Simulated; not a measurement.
# OSBH3, HSE06: a self-consistent calculation at fixed positions

Program: an electronic-structure code (development build), plane waves with its own PAW datasets. The system is an isolated atom, molecule or cluster in a periodic box.

## Input

Lengths are in Å, energies in eV and positions fractional. Keys for the starting density, mixing and convergence are left out.

```yaml
crystal:
  lattice:
    - [11.288328, 0.0, 0.0]
    - [0.0, 13.801353, 0.0]
    - [0.0, 0.0, 11.339415]
  atoms:
    - { symbol: O, position: [0.451769739, 0.395444311, 0.471180246] }
    - { symbol: S, position: [0.569240892, 0.464898684, 0.428818392] }
    - { symbol: B, position: [0.506016901, 0.579156943, 0.503958857] }
    - { symbol: H, position: [0.484614544, 0.352324144, 0.53833576] }
    - { symbol: H, position: [0.430759108, 0.570794926, 0.571181608] }
    - { symbol: H, position: [0.550484094, 0.647675856, 0.487795408] }
kpoints:
  mp_grid: { grid: [1, 1, 1], shift: [0, 0, 0] }
magnetization:
  spin_polarized: false
scf:
  occupations: { method: cold, width: 0.1044 }
hamiltonian:
  pseudopotentials: { kind: paw }
  xc: hse06
basis:
  ecutwfc: 420
```

## Result

- Free energy: -1671.6977 eV per cell, -278.6163 eV per atom (its zero depends on the PAW datasets)
- Valence electrons: 18
- k-points at the start of the run: 1
- Spin: not polarised

Electrons near each atom are the smooth valence density's integral over a sphere (radii in Å: O 0.95, S 1.32, B 1.15, H 0.66). The spheres may overlap, only waves up to 11 Å⁻¹ are summed, and the values aren't ionic charges.

| Atom | Electrons |
|---|---|
| O 1 | 5.81 |
| S 2 | 5.65 |
| B 3 | 3.23 |
| H 4 | 0.89 |
| H 5 | 0.82 |
| H 6 | 0.89 |

Long-wave Fourier components of the smooth valence density, as its integral over the cell times exp(-iG·r), in electrons:

| h k l | d, Å | Re | Im |
|---|---|---|---|
| 0 1 0 | 13.801 | -14.9 | -3.06 |
| 0 0 1 | 11.339 | -16.4 | -2.96 |
| 1 0 0 | 11.288 | -16.3 | 0.47 |
| 0 1 1 | 8.761 | 12.3 | 5.47 |
| 0 1 -1 | 8.761 | 14.8 | 0.18 |
| 1 1 0 | 8.738 | 12.6 | 2.08 |
| 1 -1 0 | 8.738 | 14.2 | -3.42 |
| 1 0 1 | 8.000 | 15.7 | 2.36 |
| 1 0 -1 | 8.000 | 14.0 | -2.81 |
| 1 1 1 | 6.921 | -11.2 | -4.35 |
| 1 1 -1 | 6.921 | -11.7 | 0.10 |
| 1 -1 1 | 6.921 | -15.0 | 0.58 |
| 1 -1 -1 | 6.921 | -11.1 | 5.35 |
| 0 2 0 | 6.901 | 7.61 | 4.81 |

This state isn't known to be the ground state.
